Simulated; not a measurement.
# PSnCd2S8Li4, a composed functional: a self-consistent calculation at fixed positions

Program: an electronic-structure code (development build), plane waves with its own PAW datasets. The cell is a crystal's, with a point defect. It was generated, and needn't be a real material.

## Input

Lengths are in Å, energies in eV and positions fractional. Keys for the starting density, mixing and convergence are left out.

```yaml
crystal:
  lattice:
    - [7.930458, -0.010771, 0.077334]
    - [-0.009434, 7.120344, -0.029949]
    - [0.063075, -0.027887, 6.453221]
  atoms:
    - { symbol: P, position: [0.513985, 0.176968, 0.818504] }
    - { symbol: Sn, position: [0.990813, 0.836019, 0.303147] }
    - { symbol: Cd, position: [0.496353, 0.846145, 0.296179] }
    - { symbol: Cd, position: [0.988044, 0.138076, 0.786915] }
    - { symbol: S, position: [0.510228, 0.185652, 0.180519] }
    - { symbol: S, position: [0.010452, 0.808122, 0.679567] }
    - { symbol: S, position: [0.524982, 0.846497, 0.686627] }
    - { symbol: S, position: [0.994857, 0.147115, 0.189555] }
    - { symbol: S, position: [0.264024, 0.337087, 0.677398] }
    - { symbol: S, position: [0.257279, 0.653615, 0.163065] }
    - { symbol: S, position: [0.741816, 0.339603, 0.680874] }
    - { symbol: S, position: [0.753166, 0.643283, 0.186142] }
    - { symbol: Li, position: [0.237435, 0.352851, 0.300556] }
    - { symbol: Li, position: [0.239742, 0.6689, 0.814222] }
    - { symbol: Li, position: [0.763802, 0.326745, 0.297569] }
    - { symbol: Li, position: [0.746257, 0.668473, 0.794358] }
kpoints:
  mp_grid: { grid: [3, 3, 3], shift: [0.0, 0.0, 0.5] }
magnetization:
  spin_polarized: false
scf:
  occupations: { method: methfessel_paxton, width: 0.1546 }
  lower_state_search: "off"
hamiltonian:
  pseudopotentials: { kind: paw }
  xc: { exchange: r2scan, correlation: pbesol }
total_charge: -1
basis:
  ecutwfc: 500
```

## Result

- Free energy: -31462.4259 eV per cell, -1966.4016 eV per atom (its zero depends on the PAW datasets)
- Energy extrapolated to zero smearing: -31462.4279 eV per cell
- Valence electrons: 120
- k-points at the start of the run: 14
- Spin: not polarised

Electrons near each atom are the smooth valence density's integral over a sphere (radii in Å: P 1.39, Sn 1.40, Cd 1.40, S 1.32, Li 1.40). The spheres may overlap, only waves up to 11 Å⁻¹ are summed, and the values aren't ionic charges.

| Atom | Electrons |
|---|---|
| P 1 | 4.22 |
| Sn 2 | 12.24 |
| Cd 3 | 18.74 |
| Cd 4 | 18.72 |
| S 5 | 5.39 |
| S 6 | 5.47 |
| S 7 | 5.35 |
| S 8 | 5.46 |
| S 9 | 5.31 |
| S 10 | 5.39 |
| S 11 | 5.40 |
| S 12 | 5.39 |
| Li 13 | 2.82 |
| Li 14 | 2.98 |
| Li 15 | 2.98 |
| Li 16 | 2.93 |

Long-wave Fourier components of the smooth valence density, as its integral over the cell times exp(-iG·r), in electrons:

| h k l | d, Å | Re | Im |
|---|---|---|---|
| 1 0 0 | 7.929 | 7.86 | 3.04 |
| 0 1 0 | 7.120 | 23.3 | 7.84 |
| 0 0 1 | 6.452 | -3.16 | -7.29 |
| 1 -1 0 | 5.304 | 4.24 | 15.0 |
| 1 1 0 | 5.291 | 7.05 | -11.7 |
| 1 0 1 | 5.053 | 2.50 | 18.1 |
| 1 0 -1 | 4.957 | 4.58 | -18.8 |
| 0 1 -1 | 4.801 | -30.1 | -6.08 |
| 0 1 1 | 4.761 | 26.5 | -10.4 |
| 1 -1 1 | 4.137 | -3.43 | 12.2 |
| 1 1 1 | 4.105 | 8.10 | 11.2 |
| 1 1 -1 | 4.078 | 0.92 | -12.4 |
| 1 -1 -1 | 4.059 | 6.91 | -9.65 |
| 2 0 0 | 3.965 | 34.3 | 2.25 |

This state isn't known to be the ground state.
